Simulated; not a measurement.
# NiO2H2, a composed functional: a self-consistent calculation at fixed positions

Program: an electronic-structure code (development build), plane waves with its own PAW datasets. The cell is strained, with displaced atoms. It was generated, and needn't be a real material.

## Input

Lengths are in Å, energies in eV and positions fractional. Keys for the starting density, mixing and convergence are left out.

```yaml
crystal:
  lattice:
    - [3.131927, -0.014125, 0.002355]
    - [-1.578196, 2.749304, 0.014565]
    - [0.003468, 0.026776, 4.596946]
  atoms:
    - { symbol: Ni, position: [0.004284, 0.020304, 0.003575], spin: 2.0 }
    - { symbol: O, position: [0.352891, 0.687877, 0.209755], spin: 0.0 }
    - { symbol: O, position: [0.664978, 0.337896, 0.790873], spin: 0.0 }
    - { symbol: H, position: [0.302297, 0.636712, 0.463591], spin: 0.0 }
    - { symbol: H, position: [0.656705, 0.324899, 0.543103], spin: 0.0 }
kpoints:
  mp_grid: { grid: [4, 4, 2], shift: [0, 0, 0] }
magnetization:
  spin_polarized: true
scf:
  occupations: { method: methfessel_paxton, width: 0.1192 }
hamiltonian:
  pseudopotentials: { kind: paw }
  xc:
    exchange: pbe
    correlation: pbe
    exx: { coeff: 0.451, omega: 0.169 }
basis:
  ecutwfc: 420
```

## Result

The hybrid ran on the mesh above. Its free energy and density were then corrected to a 7×7×4 mesh, by adding the change that a PBE run showed between the two meshes.

- Free energy: -7003.4489 eV per cell, -1400.6898 eV per atom (its zero depends on the PAW datasets)
- Valence electrons: 32
- k-points at the start of the run: 20
- Spin: collinear
- Total spin moment of the cell: about 2.0 μB

Electrons near each atom are the smooth valence density's integral over a sphere (radii in Å: Ni 1.38, O 0.95, H 0.66). The spheres may overlap, only waves up to 11 Å⁻¹ are summed, and the values aren't ionic charges. The spin moments are the program's own, from other spheres that don't overlap.

| Atom | Electrons | Spin moment, μB |
|---|---|---|
| Ni 1 | 17.67 | 1.78 |
| O 2 | 5.78 | 0.07 |
| O 3 | 5.80 | 0.06 |
| H 4 | 0.66 | 0.00 |
| H 5 | 0.71 | 0.00 |

Long-wave Fourier components of the smooth valence density, as its integral over the cell times exp(-iG·r), in electrons:

| h k l | d, Å | Re | Im |
|---|---|---|---|
| 0 0 1 | 4.597 | 16.9 | -0.32 |
| 0 1 0 | 2.742 | 8.45 | -1.39 |
| 1 -1 0 | 2.730 | 8.24 | 1.18 |
| 1 0 0 | 2.709 | 7.76 | -0.13 |
| 0 1 1 | 2.367 | 17.8 | -2.19 |
| 1 -1 -1 | 2.352 | 4.76 | 1.28 |
| 0 1 -1 | 2.343 | 4.78 | -0.65 |
| 1 -1 1 | 2.343 | 17.6 | 1.04 |
| 1 0 1 | 2.341 | 4.99 | -0.18 |
| 1 0 -1 | 2.327 | 17.1 | -0.25 |
| 0 0 2 | 2.298 | 5.81 | -0.52 |
| 0 1 2 | 1.772 | 13.0 | -2.01 |
| 1 -1 -2 | 1.762 | 9.38 | 1.37 |
| 1 0 2 | 1.759 | 9.87 | -0.70 |

This state isn't known to be the ground state.
